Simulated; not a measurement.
# CoS4Mo2, PBEsol: a self-consistent calculation at fixed positions

Program: an electronic-structure code (development build), plane waves with its own PAW datasets. The cell is strained, with displaced atoms. It was generated, and needn't be a real material.

## Input

Lengths are in Å, energies in eV and positions fractional. Keys for the starting density, mixing and convergence are left out.

```yaml
crystal:
  lattice:
    - [-0.003343, 3.331964, -0.010849]
    - [3.630573, -1.686842, 5.128096]
    - [2.846929, 0.014183, -5.156213]
  atoms:
    - { symbol: Co, position: [0.02527, 0.975558, 0.967478], spin: 3, spin_axis: [-0.001, 0.99999, -0.00326] }
    - { symbol: S, position: [0.345061, 0.697637, 0.99686] }
    - { symbol: S, position: [0.66323, 0.275447, 0.996457] }
    - { symbol: S, position: [0.129721, 0.237818, 0.436192] }
    - { symbol: S, position: [0.907186, 0.797276, 0.582175] }
    - { symbol: Mo, position: [0.256722, 0.537038, 0.323594], spin: 2, spin_axis: [-0.001, 0.99999, -0.00326] }
    - { symbol: Mo, position: [0.728288, 0.500803, 0.70036], spin: 2, spin_axis: [-0.001, 0.99999, -0.00326] }
kpoints:
  mp_grid: { grid: [6, 3, 4], shift: [0.0, 0.0, 0.0] }
magnetization:
  noncollinear: true
  spin_orbit: false
scf:
  occupations: { method: fermi_dirac }
hamiltonian:
  pseudopotentials: { kind: paw }
  xc: pbesol
basis:
  ecutwfc: 420
```

## Result

The moments were held by a constraint that the input above leaves out: spin_locking {"lock_directions": true}.

- Free energy: -18431.4274 eV per cell, -2633.0611 eV per atom (its zero depends on the PAW datasets)
- Energy extrapolated to zero smearing: -18431.3538 eV per cell
- Valence electrons: 69
- k-points at the start of the run: 38
- Spin: spinor wavefunctions
- Total spin moment of the cell: about (0.0, 0.9, 0.0) μB

Electrons near each atom are the smooth valence density's integral over a sphere (radii in Å: Co 1.39, S 1.32, Mo 1.40). The spheres may overlap, only waves up to 11 Å⁻¹ are summed, and the values aren't ionic charges. The spin moments are the program's own, under a smooth weight round each atom that overlaps its neighbours', so an atom can show some of a neighbour's spin and they needn't add up to the total.

| Atom | Electrons | Spin moment (x, y, z), μB |
|---|---|---|
| Co 1 | 16.95 | 0.00, 0.70, 0.00 |
| S 2 | 5.64 | 0.00, 0.03, 0.00 |
| S 3 | 5.41 | 0.00, 0.03, 0.00 |
| S 4 | 5.66 | 0.00, 0.01, 0.00 |
| S 5 | 5.91 | 0.00, 0.03, 0.00 |
| Mo 6 | 13.01 | 0.00, 0.04, 0.00 |
| Mo 7 | 13.18 | 0.00, 0.00, 0.00 |

Long-wave Fourier components of the smooth valence density, as its integral over the cell times exp(-iG·r), in electrons:

| h k l | d, Å | Re | Im |
|---|---|---|---|
| 0 1 0 | 5.653 | -8.12 | 4.70 |
| 0 0 1 | 5.304 | 7.30 | 4.43 |
| 0 1 -1 | 5.141 | 21.4 | -1.31 |
| 0 1 1 | 3.230 | 15.2 | 3.49 |
| 1 -1 0 | 3.200 | 12.5 | -3.67 |
| 1 0 0 | 3.192 | 12.6 | -2.53 |
| 0 2 -1 | 3.120 | 10.7 | 0.16 |
| 0 1 -2 | 2.943 | 19.3 | -2.87 |
| 1 -1 1 | 2.906 | 20.8 | 0.39 |
| 1 0 -1 | 2.893 | 21.1 | -2.43 |
| 0 2 0 | 2.826 | 17.0 | 0.67 |
| 0 0 2 | 2.652 | 7.90 | 6.08 |
| 1 -1 -1 | 2.600 | -7.96 | -8.56 |
| 1 0 1 | 2.599 | -5.78 | 1.54 |
